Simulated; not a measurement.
# Sn2Nb2Rh2, r2SCAN: a self-consistent calculation at fixed positions

Program: an electronic-structure code (development build), plane waves with its own PAW datasets. The cell is strained, with displaced atoms. It was generated, and needn't be a real material.

## Input

Lengths are in Å, energies in eV and positions fractional. Keys for the starting density, mixing and convergence are left out.

```yaml
crystal:
  lattice:
    - [-3.094042, 6.203678, 3.15144]
    - [3.140686, 0.011663, 3.174758]
    - [3.1654, 3.144043, -0.01305]
  atoms:
    - { symbol: Sn, position: [0.104915, 0.423329, 0.136304] }
    - { symbol: Sn, position: [0.582571, 0.801904, 0.331335] }
    - { symbol: Nb, position: [0.9758, 0.023559, 0.002785] }
    - { symbol: Nb, position: [0.481162, 0.451267, 0.028318] }
    - { symbol: Rh, position: [0.257979, 0.846361, 0.496931] }
    - { symbol: Rh, position: [0.743246, 0.241339, 0.514326] }
kpoints:
  mp_grid: { grid: [3, 5, 5], shift: [0.5, 0.0, 0.0] }
magnetization:
  spin_polarized: false
scf:
  occupations: { method: fermi_dirac }
  lower_state_search: "off"
hamiltonian:
  pseudopotentials: { kind: paw }
  xc: r2scan
basis:
  ecutwfc: 500
```

## Result

- Free energy: -34031.4860 eV per cell, -5671.9143 eV per atom (its zero depends on the PAW datasets)
- Energy extrapolated to zero smearing: -34031.3965 eV per cell
- Valence electrons: 88
- k-points at the start of the run: 38
- Spin: not polarised

Electrons near each atom are the smooth valence density's integral over a sphere (radii in Å: Sn 1.40, Nb 1.40, Rh 1.40). The spheres may overlap, only waves up to 11 Å⁻¹ are summed, and the values aren't ionic charges.

| Atom | Electrons |
|---|---|
| Sn 1 | 12.86 |
| Sn 2 | 12.83 |
| Nb 3 | 11.22 |
| Nb 4 | 11.29 |
| Rh 5 | 16.48 |
| Rh 6 | 16.19 |

Long-wave Fourier components of the smooth valence density, as the integral over the cell of the density times exp(-iG·r), in electrons:

| h k l | d, Å | Re | Im |
|---|---|---|---|
| 1 0 0 | 7.208 | -2.47 | -1.07 |
| 0 1 0 | 3.822 | 2.67 | -1.29 |
| 0 1 1 | 3.803 | -9.20 | -4.06 |
| 1 0 1 | 3.795 | 8.67 | -3.13 |
| 0 0 1 | 3.661 | -6.99 | -16.2 |
| 1 1 1 | 3.641 | -13.2 | 26.5 |
| 1 -1 0 | 3.622 | -9.30 | 12.3 |
| 2 0 0 | 3.604 | -1.86 | -12.6 |
| 1 1 0 | 3.175 | 18.8 | -7.03 |
| 1 -1 -1 | 3.141 | 18.1 | 8.41 |
| 2 0 1 | 3.120 | 22.5 | -5.79 |
| 1 0 -1 | 2.908 | 10.1 | -7.07 |
| 2 1 1 | 2.884 | 5.99 | -3.57 |
| 2 -1 0 | 2.857 | -8.62 | 3.64 |

This state isn't known to be the ground state.
